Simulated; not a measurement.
# Ti8O15N, PBEsol: a self-consistent calculation at fixed positions

Program: an electronic-structure code (development build), plane waves with its own PAW datasets. The cell is a crystal's, with a point defect. It was generated, and needn't be a real material.

## Input

Lengths are in Å, energies in eV and positions fractional. Keys for the starting density, mixing and convergence are left out.

```yaml
crystal:
  lattice:
    - [4.576924, 4.576924, 0.0]
    - [-4.576924, 4.576924, 0.0]
    - [0.0, 0.0, 5.90423196]
  atoms:
    - { symbol: Ti, position: [0.0, 0.0, 0.0] }
    - { symbol: Ti, position: [0.0, 0.0, 0.5] }
    - { symbol: Ti, position: [0.5, 0.5, 0.0] }
    - { symbol: Ti, position: [0.5, 0.5, 0.5] }
    - { symbol: Ti, position: [0.5, 0.0, 0.25] }
    - { symbol: Ti, position: [0.5, 0.0, 0.75] }
    - { symbol: Ti, position: [0.0, 0.5, 0.25] }
    - { symbol: Ti, position: [0.0, 0.5, 0.75] }
    - { symbol: O, position: [0.304, 0.0, 0.0] }
    - { symbol: O, position: [0.304, 0.0, 0.5] }
    - { symbol: O, position: [0.804, 0.5, 0.0] }
    - { symbol: O, position: [0.804, 0.5, 0.5] }
    - { symbol: O, position: [0.696, 0.0, 0.0] }
    - { symbol: O, position: [0.696, 0.0, 0.5] }
    - { symbol: O, position: [0.196, 0.5, 0.0] }
    - { symbol: O, position: [0.196, 0.5, 0.5] }
    - { symbol: O, position: [0.5, 0.696, 0.25] }
    - { symbol: O, position: [0.5, 0.696, 0.75] }
    - { symbol: O, position: [0.0, 0.196, 0.25] }
    - { symbol: O, position: [0.0, 0.196, 0.75] }
    - { symbol: O, position: [0.5, 0.304, 0.25] }
    - { symbol: O, position: [0.5, 0.304, 0.75] }
    - { symbol: O, position: [0.0, 0.804, 0.25] }
    - { symbol: "N", position: [0.0, 0.804, 0.75], spin: 1.0 }
kpoints:
  mp_grid: { grid: [3, 3, 3], shift: [0.5, 0.5, 0.5] }
magnetization:
  spin_polarized: true
scf:
  occupations: { method: fermi_dirac, width: 0.0899 }
hamiltonian:
  pseudopotentials: { kind: paw }
  xc: pbesol
basis:
  ecutwfc: 420
```

## Result

- Free energy: -28613.5216 eV per cell, -1192.2301 eV per atom (its zero depends on the PAW datasets)
- Energy extrapolated to zero smearing: -28613.5030 eV per cell
- Valence electrons: 191
- k-points at the start of the run: 8
- Spin: collinear
- Total spin moment of the cell: about 0.9 μB

Electrons near each atom are the smooth valence density's integral over a sphere (radii in Å: Ti 1.40, O 0.95, N 1.02). The spheres may overlap, only waves up to 11 Å⁻¹ are summed, and the values aren't ionic charges. The spin moments are the program's own, from other spheres that don't overlap.

| Atom | Electrons | Spin moment, μB |
|---|---|---|
| Ti 1 | 12.07 | -0.01 |
| Ti 2 | 12.07 | -0.01 |
| Ti 3 | 12.00 | 0.00 |
| Ti 4 | 12.00 | 0.00 |
| Ti 5 | 12.00 | 0.00 |
| Ti 6 | 12.00 | 0.00 |
| Ti 7 | 12.00 | 0.00 |
| Ti 8 | 12.06 | -0.01 |
| O 9 | 5.74 | 0.04 |
| O 10 | 5.74 | 0.04 |
| O 11 | 5.74 | 0.03 |
| O 12 | 5.74 | 0.03 |
| O 13 | 5.74 | 0.04 |
| O 14 | 5.74 | 0.04 |
| O 15 | 5.74 | 0.03 |
| O 16 | 5.74 | 0.03 |
| O 17 | 5.75 | 0.01 |
| O 18 | 5.75 | 0.00 |
| O 19 | 5.75 | 0.01 |
| O 20 | 5.75 | 0.01 |
| O 21 | 5.75 | 0.02 |
| O 22 | 5.75 | 0.01 |
| O 23 | 5.75 | 0.01 |
| N 24 | 4.86 | 0.44 |

Long-wave Fourier components of the smooth valence density, as its integral over the cell times exp(-iG·r), in electrons:

| h k l | d, Å | Re | Im |
|---|---|---|---|
| 0 1 0 | 6.473 | -0.34 | -0.97 |
| 1 0 0 | 6.473 | -0.93 | 0.00 |
| 0 0 1 | 5.904 | 0.00 | -1.03 |
| 1 1 0 | 4.577 | -0.31 | -0.98 |
| 1 -1 0 | 4.577 | -0.31 | 0.98 |
| 0 1 1 | 4.362 | 1.02 | -0.36 |
| 0 1 -1 | 4.362 | -1.02 | 0.36 |
| 1 0 1 | 4.362 | 0.00 | -1.03 |
| 1 0 -1 | 4.362 | 0.00 | 1.03 |
| 1 1 1 | 3.617 | 0.99 | -0.36 |
| 1 1 -1 | 3.617 | -0.99 | 0.36 |
| 1 -1 1 | 3.617 | -0.99 | -0.36 |
| 1 -1 -1 | 3.617 | 0.99 | 0.36 |
| 0 2 0 | 3.236 | 69.3 | -0.70 |

This state isn't known to be the ground state.
